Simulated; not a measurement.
# SbNCa3, r2SCAN: a self-consistent calculation at fixed positions

Program: an electronic-structure code (development build), plane waves with its own PAW datasets. The cell is strained, with displaced atoms. It was generated, and needn't be a real material.

## Input

Lengths are in Å, energies in eV and positions fractional. Keys for the starting density, mixing and convergence are left out.

```yaml
crystal:
  lattice:
    - [5.022104, -0.009107, 0.009422]
    - [-0.009107, 5.057133, 0.075644]
    - [0.009422, 0.075644, 5.02516]
  atoms:
    - { symbol: Sb, position: [0.481586, 0.46786, 0.529267] }
    - { symbol: "N", position: [0.006948, 0.990765, 0.018346] }
    - { symbol: Ca, position: [0.993056, 0.491735, 0.480457] }
    - { symbol: Ca, position: [0.493563, 0.986727, 0.47697] }
    - { symbol: Ca, position: [0.517495, 0.522188, 0.002937] }
kpoints:
  mp_grid: { grid: [4, 4, 4], shift: [0.0, 0.0, 0.0] }
magnetization:
  spin_polarized: false
scf:
  occupations: { method: methfessel_paxton, width: 0.0415 }
  lower_state_search: "off"
hamiltonian:
  pseudopotentials: { kind: paw }
  xc: r2scan
basis:
  ecutwfc: 500
```

## Result

- Free energy: -12343.1802 eV per cell, -2468.6360 eV per atom (its zero depends on the PAW datasets)
- Energy extrapolated to zero smearing: -12343.1802 eV per cell
- Valence electrons: 50
- k-points at the start of the run: 36
- Spin: not polarised

Electrons near each atom are the smooth valence density's integral over a sphere (radii in Å: Sb 1.40, N 1.02, Ca 1.40). The spheres may overlap, only waves up to 11 Å⁻¹ are summed, and the values aren't ionic charges.

| Atom | Electrons |
|---|---|
| Sb 1 | 14.06 |
| N 2 | 4.28 |
| Ca 3 | 8.74 |
| Ca 4 | 8.72 |
| Ca 5 | 8.75 |

Long-wave Fourier components of the smooth valence density, as the integral over the cell of the density times exp(-iG·r), in electrons:

| h k l | d, Å | Re | Im |
|---|---|---|---|
| 0 1 0 | 5.055 | -15.2 | -0.91 |
| 0 0 1 | 5.023 | -15.1 | -0.47 |
| 1 0 0 | 5.022 | -15.3 | -0.77 |
| 0 1 1 | 3.618 | 8.25 | 0.63 |
| 1 -1 0 | 3.570 | 7.97 | -0.78 |
| 1 0 1 | 3.558 | 7.95 | -0.41 |
| 1 1 0 | 3.556 | 7.37 | 0.34 |
| 1 0 -1 | 3.545 | 7.53 | 3.75 |
| 0 1 -1 | 3.511 | 7.15 | 5.23 |
| 1 1 1 | 2.936 | 10.6 | -0.29 |
| 1 -1 -1 | 2.935 | 10.9 | -2.29 |
| 1 -1 1 | 2.885 | 11.0 | 2.84 |
| 1 1 -1 | 2.870 | 11.7 | -5.22 |
| 0 2 0 | 2.528 | 23.8 | 3.24 |

This state isn't known to be the ground state.
